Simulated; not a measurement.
# Fe2S4, PBE with spin-orbit coupling: a self-consistent calculation at fixed positions

Program: an electronic-structure code (development build), plane waves with its own PAW datasets. The cell is a known structure type with other elements put in, then strained and with its atoms displaced. It was generated, and needn't be a real material.

## Input

Lengths are in Å, energies in eV and positions fractional. Keys for the starting density, mixing and convergence are left out.

```yaml
crystal:
  lattice:
    - [4.42281, 0.025547, -0.001186]
    - [0.030818, 5.25737, 0.002968]
    - [-0.000886, 0.001839, 3.285822]
  atoms:
    - { symbol: Fe, position: [0.024516, 0.988895, 0.00796], spin: 4, spin_axis: [-0.00027, 0.00056, 1.0] }
    - { symbol: Fe, position: [0.477897, 0.512565, 0.511953], spin: 4, spin_axis: [-0.00027, 0.00056, 1.0] }
    - { symbol: S, position: [0.209669, 0.368804, 0.011865] }
    - { symbol: S, position: [0.796331, 0.653296, 0.971683] }
    - { symbol: S, position: [0.731565, 0.135773, 0.538609] }
    - { symbol: S, position: [0.29139, 0.89377, 0.487003] }
kpoints:
  mp_grid: { grid: [4, 4, 6], shift: [0.0, 0.0, 0.5] }
magnetization:
  noncollinear: true
  spin_orbit: true
scf:
  occupations: { method: methfessel_paxton, width: 0.027 }
hamiltonian:
  pseudopotentials: { kind: paw_fr }
  xc: pbe
basis:
  ecutwfc: 420
```

## Result

- Free energy: -12571.7087 eV per cell, -2095.2848 eV per atom (its zero depends on the PAW datasets)
- Energy extrapolated to zero smearing: -12571.7087 eV per cell
- Valence electrons: 56
- k-points at the start of the run: 96
- Spin: spinor wavefunctions, with every site's spin moment under 0.01 μB

Electrons near each atom are the smooth valence density's integral over a sphere (radii in Å: Fe 1.40, S 1.32). The spheres may overlap, only waves up to 11 Å⁻¹ are summed, and the values aren't ionic charges.

| Atom | Electrons |
|---|---|
| Fe 1 | 17.34 |
| Fe 2 | 16.74 |
| S 3 | 5.70 |
| S 4 | 5.68 |
| S 5 | 5.59 |
| S 6 | 5.87 |

Long-wave Fourier components of the smooth valence density, as its integral over the cell times exp(-iG·r), in electrons:

| h k l | d, Å | Re | Im |
|---|---|---|---|
| 0 1 0 | 5.257 | 0.85 | 1.92 |
| 1 0 0 | 4.423 | 0.64 | -3.90 |
| 1 1 0 | 3.404 | 22.2 | -0.32 |
| 1 -1 0 | 3.365 | 22.4 | 0.00 |
| 0 0 1 | 3.286 | 0.08 | 1.05 |
| 0 1 1 | 2.788 | 16.0 | -0.96 |
| 0 1 -1 | 2.785 | 15.9 | 1.60 |
| 1 0 -1 | 2.638 | 23.8 | 1.07 |
| 1 0 1 | 2.637 | 21.7 | -1.48 |
| 0 2 0 | 2.629 | 20.3 | -0.11 |
| 1 1 1 | 2.364 | -4.60 | -0.57 |
| 1 1 -1 | 2.364 | -3.92 | -1.16 |
| 1 -1 -1 | 2.352 | 4.34 | -4.26 |
| 1 -1 1 | 2.350 | 3.85 | -3.93 |

This state isn't known to be the ground state.
